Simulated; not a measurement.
# O4I2Bi2Cr2, a composed functional: a self-consistent calculation at fixed positions

Program: an electronic-structure code (development build), plane waves with its own PAW datasets. The cell is a known structure type with other elements put in, at an estimated volume. It was generated, and needn't be a real material.

## Input

Lengths are in Å, energies in eV and positions fractional. Keys for the starting density, mixing and convergence are left out.

```yaml
crystal:
  lattice:
    - [5.713116, 0.0, 0.0]
    - [2.856558, -6.621668, 0.0]
    - [0.0, 0.0, -5.497783]
  atoms:
    - { symbol: O, position: [0.251, 0.0, 0.0] }
    - { symbol: O, position: [0.749, 0.0, 0.5] }
    - { symbol: O, position: [0.749, 0.0, 0.0] }
    - { symbol: O, position: [0.251, 0.0, 0.5] }
    - { symbol: I, position: [0.748, 0.504, 0.75] }
    - { symbol: I, position: [0.252, 0.496, 0.25] }
    - { symbol: Bi, position: [0.0689, 0.8622, 0.75] }
    - { symbol: Bi, position: [0.9311, 0.1378, 0.25] }
    - { symbol: Cr, position: [0.3971, 0.2058, 0.75] }
    - { symbol: Cr, position: [0.6029, 0.7942, 0.25] }
kpoints:
  mp_grid: { grid: [4, 3, 4], shift: [0.0, 0.0, 0.0] }
magnetization:
  spin_polarized: false
scf:
  occupations: { method: tetrahedron }
  lower_state_search: "off"
hamiltonian:
  pseudopotentials: { kind: paw }
  xc: { exchange: { pbe: 0.41, slater: 0.59 }, correlation: lda }
basis:
  ecutwfc: 420
```

## Result

- Free energy: -48354.1873 eV per cell, -4835.4187 eV per atom (its zero depends on the PAW datasets)
- Valence electrons: 116
- k-points at the start of the run: 21
- Spin: not polarised

Electrons near each atom are the smooth valence density's integral over a sphere (radii in Å: O 0.95, I 1.40, Bi 1.40, Cr 1.40). The spheres may overlap, only waves up to 11 Å⁻¹ are summed, and the values aren't ionic charges.

| Atom | Electrons |
|---|---|
| O 1 | 5.62 |
| O 2 | 5.62 |
| O 3 | 5.62 |
| O 4 | 5.62 |
| I 5 | 15.07 |
| I 6 | 15.07 |
| Bi 7 | 12.89 |
| Bi 8 | 12.89 |
| Cr 9 | 12.62 |
| Cr 10 | 12.62 |

Long-wave Fourier components of the smooth valence density, as its integral over the cell times exp(-iG·r), in electrons:

| h k l | d, Å | Re | Im |
|---|---|---|---|
| 0 1 0 | 6.622 | 16.1 | 0.00 |
| 1 0 0 | 5.246 | 1.57 | 0.00 |
| 1 1 0 | 5.246 | 1.57 | 0.00 |
| 0 1 1 | 4.230 | 4.71 | 0.00 |
| 0 1 -1 | 4.230 | -4.71 | 0.00 |
| 1 0 1 | 3.795 | -3.18 | 0.00 |
| 1 0 -1 | 3.795 | 3.18 | 0.00 |
| 1 1 1 | 3.795 | 3.18 | 0.00 |
| 1 1 -1 | 3.795 | -3.18 | 0.00 |
| 1 2 0 | 3.493 | 12.6 | 0.00 |
| 1 -1 0 | 3.493 | 12.6 | 0.00 |
| 0 2 0 | 3.311 | 21.3 | 0.00 |
| 1 2 1 | 2.948 | -52.0 | 0.00 |
| 1 2 -1 | 2.948 | 52.0 | 0.00 |

This state isn't known to be the ground state.
